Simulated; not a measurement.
# Ba3In2O6, PBE: a self-consistent calculation at fixed positions

Program: an electronic-structure code (development build), plane waves with its own PAW datasets. The cell is a slab in vacuum. It was generated, and needn't be a real material.

## Input

Lengths are in Å, energies in eV and positions fractional. Keys for the starting density, mixing and convergence are left out.

```yaml
crystal:
  lattice:
    - [4.231711, 0.0, 0.0]
    - [-1.971633, -10.970479, 0.0]
    - [0.0, 0.0, 14.812946]
  atoms:
    - { symbol: Ba, position: [0.454717, 0.024547, 0.068147] }
    - { symbol: In, position: [0.910116, 0.875294, 0.234776] }
    - { symbol: In, position: [0.07986, 0.245655, 0.169514] }
    - { symbol: O, position: [0.806413, 0.673935, 0.245275] }
    - { symbol: O, position: [0.22147, 0.429445, 0.163318] }
    - { symbol: Ba, position: [0.315821, 0.660218, 0.114471] }
    - { symbol: Ba, position: [0.682448, 0.374252, 0.016793] }
    - { symbol: O, position: [0.913176, 0.869499, 0.086987] }
    - { symbol: O, position: [0.436546, 0.902795, 0.228786] }
    - { symbol: O, position: [0.111125, 0.171945, 0.044503] }
    - { symbol: O, position: [0.611975, 0.23603, 0.171801] }
kpoints:
  mp_grid: { grid: [4, 2, 1], shift: [0.0, 0.5, 0.0] }
magnetization:
  spin_polarized: false
scf:
  occupations: { method: fermi_dirac }
  lower_state_search: "off"
hamiltonian:
  pseudopotentials: { kind: paw }
  xc: pbe
basis:
  ecutwfc: 420
```

## Result

- Free energy: -32449.3917 eV per cell, -2949.9447 eV per atom (its zero depends on the PAW datasets)
- Energy extrapolated to zero smearing: -32449.3335 eV per cell
- Valence electrons: 92
- k-points at the start of the run: 4
- Spin: not polarised

Electrons near each atom are the smooth valence density's integral over a sphere (radii in Å: Ba 1.40, In 1.40, O 0.95). The spheres may overlap, only waves up to 11 Å⁻¹ are summed, and the values aren't ionic charges.

| Atom | Electrons |
|---|---|
| Ba 1 | 7.45 |
| In 2 | 11.48 |
| In 3 | 11.83 |
| O 4 | 5.41 |
| O 5 | 5.53 |
| Ba 6 | 7.33 |
| Ba 7 | 7.33 |
| O 8 | 5.54 |
| O 9 | 5.56 |
| O 10 | 5.61 |
| O 11 | 5.62 |

Long-wave Fourier components of the smooth valence density, as its integral over the cell times exp(-iG·r), in electrons:

| h k l | d, Å | Re | Im |
|---|---|---|---|
| 0 0 1 | 14.813 | 49.9 | -62.1 |
| 0 1 0 | 10.970 | 11.0 | -4.30 |
| 0 1 1 | 8.816 | 7.35 | -20.8 |
| 0 1 -1 | 8.816 | 0.12 | -2.43 |
| 0 0 2 | 7.407 | -13.1 | -48.3 |
| 0 1 2 | 6.138 | -12.4 | -17.4 |
| 0 1 -2 | 6.138 | 4.60 | -9.08 |
| 0 2 0 | 5.485 | -13.9 | 13.6 |
| 0 2 1 | 5.144 | 5.46 | 16.1 |
| 0 2 -1 | 5.144 | -16.5 | -8.65 |
| 0 0 3 | 4.938 | -19.0 | -2.34 |
| 0 1 3 | 4.503 | -9.32 | 4.50 |
| 0 1 -3 | 4.503 | 12.8 | 2.21 |
| 0 2 2 | 4.408 | 10.9 | 0.81 |

This state isn't known to be the ground state.
